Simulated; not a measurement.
# Co4As12, PBE: a self-consistent calculation at fixed positions

Program: an electronic-structure code (development build), plane waves with its own PAW datasets. The cell is a known structure type with other elements put in, then strained and with its atoms displaced. It was generated, and needn't be a real material.

## Input

Lengths are in Å, energies in eV and positions fractional. Keys for the starting density, mixing and convergence are left out.

```yaml
crystal:
  lattice:
    - [-4.147024, 4.046309, 4.226869]
    - [4.080106, -4.056691, 4.170333]
    - [4.174149, 4.083815, -4.237251]
  atoms:
    - { symbol: Co, position: [0.486851, 0.510233, 0.512468] }
    - { symbol: Co, position: [0.98726, 0.959126, 0.482892] }
    - { symbol: Co, position: [0.484073, 0.974006, 0.99029] }
    - { symbol: Co, position: [0.02556, 0.516418, 0.018309] }
    - { symbol: As, position: [0.499798, 0.154886, 0.317514] }
    - { symbol: As, position: [0.810911, 0.181199, 0.672057] }
    - { symbol: As, position: [0.540866, 0.847352, 0.669448] }
    - { symbol: As, position: [0.147491, 0.826805, 0.343462] }
    - { symbol: As, position: [0.331685, 0.532062, 0.176552] }
    - { symbol: As, position: [0.672152, 0.838851, 0.165927] }
    - { symbol: As, position: [0.679021, 0.519109, 0.868716] }
    - { symbol: As, position: [0.3248, 0.194755, 0.838182] }
    - { symbol: As, position: [0.154646, 0.345741, 0.514523] }
    - { symbol: As, position: [0.181886, 0.673859, 0.839327] }
    - { symbol: As, position: [0.876642, 0.673536, 0.512326] }
    - { symbol: As, position: [0.882577, 0.354202, 0.199366] }
kpoints:
  mp_grid: { grid: [3, 3, 3], shift: [0.0, 0.0, 0.5] }
magnetization:
  spin_polarized: false
scf:
  occupations: { method: fermi_dirac }
  lower_state_search: "off"
hamiltonian:
  pseudopotentials: { kind: paw }
  xc: pbe
basis:
  ecutwfc: 420
```

## Result

- Free energy: -78778.2866 eV per cell, -4923.6429 eV per atom (its zero depends on the PAW datasets)
- Energy extrapolated to zero smearing: -78778.2457 eV per cell
- Valence electrons: 248
- k-points at the start of the run: 14
- Spin: not polarised

Electrons near each atom are the smooth valence density's integral over a sphere (radii in Å: Co 1.39, As 1.40). The spheres may overlap, only waves up to 11 Å⁻¹ are summed, and the values aren't ionic charges.

| Atom | Electrons |
|---|---|
| Co 1 | 17.26 |
| Co 2 | 17.93 |
| Co 3 | 17.56 |
| Co 4 | 17.85 |
| As 5 | 14.06 |
| As 6 | 14.06 |
| As 7 | 14.24 |
| As 8 | 14.47 |
| As 9 | 14.40 |
| As 10 | 14.32 |
| As 11 | 14.09 |
| As 12 | 14.00 |
| As 13 | 14.15 |
| As 14 | 14.41 |
| As 15 | 14.34 |
| As 16 | 14.13 |

Long-wave Fourier components of the smooth valence density, as its integral over the cell times exp(-iG·r), in electrons:

| h k l | d, Å | Re | Im |
|---|---|---|---|
| 1 0 -1 | 5.934 | -16.6 | 3.49 |
| 0 1 -1 | 5.848 | -16.2 | 0.49 |
| 0 1 0 | 5.839 | -16.2 | 13.8 |
| 1 0 0 | 5.834 | -5.57 | -3.63 |
| 0 0 1 | 5.811 | -12.1 | -2.56 |
| 1 -1 0 | 5.773 | -17.9 | 6.44 |
| 1 1 -1 | 4.198 | -53.8 | -10.3 |
| 1 -1 -1 | 4.127 | -49.4 | -1.95 |
| 1 -1 1 | 4.065 | -50.3 | 7.58 |
| 1 1 -2 | 3.424 | -9.71 | -7.27 |
| 2 0 -1 | 3.411 | -22.8 | 10.1 |
| 1 0 -2 | 3.397 | -9.38 | -5.89 |
| 1 1 0 | 3.382 | -17.2 | 9.93 |
| 0 2 -1 | 3.380 | -4.83 | -0.93 |

This state isn't known to be the ground state.
